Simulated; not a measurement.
# Cu2Au4S8, a composed functional: a self-consistent calculation at fixed positions

Program: an electronic-structure code (development build), plane waves with its own PAW datasets. The cell is a known structure type with other elements put in, then strained and with its atoms displaced. It was generated, and needn't be a real material.

## Input

Lengths are in Å, energies in eV and positions fractional. Keys for the starting density, mixing and convergence are left out.

```yaml
crystal:
  lattice:
    - [-0.050541, 5.083931, 5.117777]
    - [5.068743, -0.014946, 5.082182]
    - [5.065034, 5.044627, -0.011237]
  atoms:
    - { symbol: Cu, position: [0.013619, 0.989065, 0.001844] }
    - { symbol: Cu, position: [0.221989, 0.286699, 0.248755] }
    - { symbol: Au, position: [0.618347, 0.631153, 0.631583] }
    - { symbol: Au, position: [0.1404, 0.574107, 0.655429] }
    - { symbol: Au, position: [0.633218, 0.630544, 0.134192] }
    - { symbol: Au, position: [0.619549, 0.148259, 0.566965] }
    - { symbol: S, position: [0.423745, 0.36095, 0.407062] }
    - { symbol: S, position: [0.429336, 0.920152, 0.829858] }
    - { symbol: S, position: [0.419845, 0.366733, 0.824349] }
    - { symbol: S, position: [0.884174, 0.367467, 0.917609] }
    - { symbol: S, position: [0.84227, 0.363721, 0.390965] }
    - { symbol: S, position: [0.897394, 0.810984, 0.860489] }
    - { symbol: S, position: [0.378787, 0.842015, 0.377618] }
    - { symbol: S, position: [0.8355, 0.882246, 0.405029] }
kpoints:
  mp_grid: { grid: [3, 3, 3], shift: [0.0, 0.5, 0.0] }
magnetization:
  spin_polarized: false
scf:
  occupations: { method: methfessel_paxton, width: 0.1153 }
  lower_state_search: "off"
hamiltonian:
  pseudopotentials: { kind: paw }
  xc: { exchange: r2scan, correlation: pbesol }
basis:
  ecutwfc: 500
```

## Result

- Free energy: -73240.9357 eV per cell, -5231.4954 eV per atom (its zero depends on the PAW datasets)
- Energy extrapolated to zero smearing: -73240.9355 eV per cell
- Valence electrons: 162
- k-points at the start of the run: 14
- Spin: not polarised

Electrons near each atom are the smooth valence density's integral over a sphere (radii in Å: Cu 1.40, Au 1.40, S 1.32). The spheres may overlap, only waves up to 11 Å⁻¹ are summed, and the values aren't ionic charges.

| Atom | Electrons |
|---|---|
| Cu 1 | 18.41 |
| Cu 2 | 18.28 |
| Au 3 | 17.96 |
| Au 4 | 18.18 |
| Au 5 | 18.17 |
| Au 6 | 19.10 |
| S 7 | 6.70 |
| S 8 | 5.57 |
| S 9 | 5.54 |
| S 10 | 5.43 |
| S 11 | 5.61 |
| S 12 | 5.53 |
| S 13 | 5.39 |
| S 14 | 5.57 |

Long-wave Fourier components of the smooth valence density, as its integral over the cell times exp(-iG·r), in electrons:

| h k l | d, Å | Re | Im |
|---|---|---|---|
| 1 0 0 | 5.925 | -7.94 | 7.51 |
| 0 1 0 | 5.871 | -14.3 | 2.13 |
| 0 0 1 | 5.865 | -10.1 | 5.32 |
| 1 1 1 | 5.848 | -8.70 | -13.4 |
| 1 1 0 | 5.105 | -3.74 | 0.64 |
| 0 1 1 | 5.092 | -1.82 | 4.30 |
| 1 0 1 | 5.072 | 17.1 | -5.00 |
| 1 0 -1 | 3.622 | 31.8 | -2.08 |
| 1 -1 0 | 3.612 | 30.3 | 5.37 |
| 2 1 1 | 3.607 | 31.5 | 4.24 |
| 0 1 -1 | 3.590 | 30.4 | 9.65 |
| 1 2 1 | 3.589 | 30.3 | -4.31 |
| 1 1 2 | 3.574 | 29.4 | 6.69 |
| 2 1 0 | 3.091 | 28.2 | 29.6 |

This state isn't known to be the ground state.
